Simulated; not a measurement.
# Rh2B2Ir, r2SCAN: a self-consistent calculation at fixed positions

Program: an electronic-structure code (development build), plane waves with its own PAW datasets. The cell is a known structure type with other elements put in, at an estimated volume. It was generated, and needn't be a real material.

## Input

Lengths are in Å, energies in eV and positions fractional. Keys for the starting density, mixing and convergence are left out.

```yaml
crystal:
  lattice:
    - [0.0, 2.944221, 0.0]
    - [2.944221, 0.0, 0.0]
    - [1.47211, 1.47211, -6.270194]
  atoms:
    - { symbol: Rh, position: [0.37347, 0.37347, 0.25306] }
    - { symbol: Rh, position: [0.62653, 0.62653, 0.74694] }
    - { symbol: B, position: [0.75, 0.25, 0.5] }
    - { symbol: B, position: [0.25, 0.75, 0.5] }
    - { symbol: Ir, position: [0.0, 0.0, 0.0] }
kpoints:
  mp_grid: { grid: [6, 6, 3], shift: [0.5, 0.5, 0.0] }
magnetization:
  spin_polarized: false
scf:
  occupations: { method: fermi_dirac }
  lower_state_search: "off"
hamiltonian:
  pseudopotentials: { kind: paw }
  xc: r2scan
basis:
  ecutwfc: 500
```

## Result

- Free energy: -25091.6470 eV per cell, -5018.3294 eV per atom (its zero depends on the PAW datasets)
- Energy extrapolated to zero smearing: -25091.5694 eV per cell
- Valence electrons: 57
- k-points at the start of the run: 33
- Spin: not polarised

Electrons near each atom are the smooth valence density's integral over a sphere (radii in Å: Rh 1.40, B 1.15, Ir 1.40). The spheres may overlap, only waves up to 11 Å⁻¹ are summed, and the values aren't ionic charges.

| Atom | Electrons |
|---|---|
| Rh 1 | 16.89 |
| Rh 2 | 16.89 |
| B 3 | 3.16 |
| B 4 | 3.16 |
| Ir 5 | 16.23 |

Long-wave Fourier components of the smooth valence density, as its integral over the cell times exp(-iG·r), in electrons:

| h k l | d, Å | Re | Im |
|---|---|---|---|
| 0 0 1 | 6.270 | 9.32 | 0.00 |
| 0 0 2 | 3.135 | -8.98 | 0.00 |
| 0 1 0 | 2.866 | -4.82 | 0.00 |
| 1 0 0 | 2.866 | -4.82 | 0.00 |
| 0 1 1 | 2.866 | -4.82 | 0.00 |
| 1 0 1 | 2.866 | -4.82 | 0.00 |
| 0 1 -1 | 2.407 | 20.2 | 0.00 |
| 1 0 -1 | 2.407 | 20.2 | 0.00 |
| 0 1 2 | 2.407 | 20.2 | 0.00 |
| 1 0 2 | 2.407 | 20.2 | 0.00 |
| 0 0 3 | 2.090 | 6.11 | 0.00 |
| 1 1 1 | 2.082 | 19.1 | 0.00 |
| 1 -1 0 | 2.082 | 19.1 | 0.00 |
| 1 1 0 | 1.976 | 6.18 | 0.00 |

This state isn't known to be the ground state.
